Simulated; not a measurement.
# Sr2C2O6, r2SCAN: a self-consistent calculation at fixed positions

Program: an electronic-structure code (development build), plane waves with its own PAW datasets. The cell is a known structure type with other elements put in, at an estimated volume. It was generated, and needn't be a real material.

## Input

Lengths are in Å, energies in eV and positions fractional. Keys for the starting density, mixing and convergence are left out.

```yaml
crystal:
  lattice:
    - [2.582879, 4.473675, 0.0]
    - [-2.582879, 4.473675, 0.0]
    - [-2.582879, 1.491222, 5.889558]
  atoms:
    - { symbol: Sr, position: [0.0, 0.0, 0.0] }
    - { symbol: Sr, position: [0.5, 0.0, 0.5] }
    - { symbol: C, position: [0.25, 0.5, 0.75] }
    - { symbol: C, position: [0.75, 0.5, 0.25] }
    - { symbol: O, position: [0.50644, 0.24356, 0.75] }
    - { symbol: O, position: [0.25, 0.75644, 0.75] }
    - { symbol: O, position: [0.99356, 0.5, 0.75] }
    - { symbol: O, position: [0.49356, 0.75644, 0.25] }
    - { symbol: O, position: [0.75, 0.24356, 0.25] }
    - { symbol: O, position: [0.00644, 0.5, 0.25] }
kpoints:
  mp_grid: { grid: [4, 5, 3], shift: [0.0, 0.5, 0.0] }
magnetization:
  spin_polarized: false
scf:
  occupations: { method: fermi_dirac }
  lower_state_search: "off"
hamiltonian:
  pseudopotentials: { kind: paw }
  xc: r2scan
basis:
  ecutwfc: 500
```

## Result

- Free energy: -11033.1425 eV per cell, -1103.3142 eV per atom (its zero depends on the PAW datasets)
- Energy extrapolated to zero smearing: -11033.1425 eV per cell
- Valence electrons: 64
- k-points at the start of the run: 31
- Spin: not polarised

Electrons near each atom are the smooth valence density's integral over a sphere (radii in Å: Sr 1.40, C 1.06, O 0.95). The spheres may overlap, only waves up to 11 Å⁻¹ are summed, and the values aren't ionic charges.

| Atom | Electrons |
|---|---|
| Sr 1 | 8.12 |
| Sr 2 | 8.12 |
| C 3 | 5.51 |
| C 4 | 5.51 |
| O 5 | 5.95 |
| O 6 | 5.95 |
| O 7 | 5.95 |
| O 8 | 5.95 |
| O 9 | 5.95 |
| O 10 | 5.95 |

Long-wave Fourier components of the smooth valence density, as the integral over the cell of the density times exp(-iG·r), in electrons:

| h k l | d, Å | Re | Im |
|---|---|---|---|
| 0 1 0 | 3.991 | -2.28 | 0.00 |
| 1 0 -1 | 3.991 | -2.28 | 0.00 |
| 1 1 1 | 3.991 | -2.28 | 0.00 |
| 0 1 2 | 3.143 | 22.5 | 0.00 |
| 1 0 1 | 3.143 | 22.5 | 0.00 |
| 1 1 -1 | 3.143 | 22.5 | 0.00 |
| 0 0 2 | 2.945 | -21.6 | 0.00 |
| 2 1 0 | 2.583 | 2.08 | 0.00 |
| 1 -1 -1 | 2.583 | 2.08 | 0.00 |
| 1 2 1 | 2.583 | 2.08 | 0.00 |
| 2 1 -1 | 2.365 | -15.5 | 0.00 |
| 1 2 2 | 2.365 | -15.5 | 0.00 |
| 1 -1 -2 | 2.365 | 15.5 | 0.00 |
| 2 1 1 | 2.365 | 15.5 | 0.00 |

This state isn't known to be the ground state.
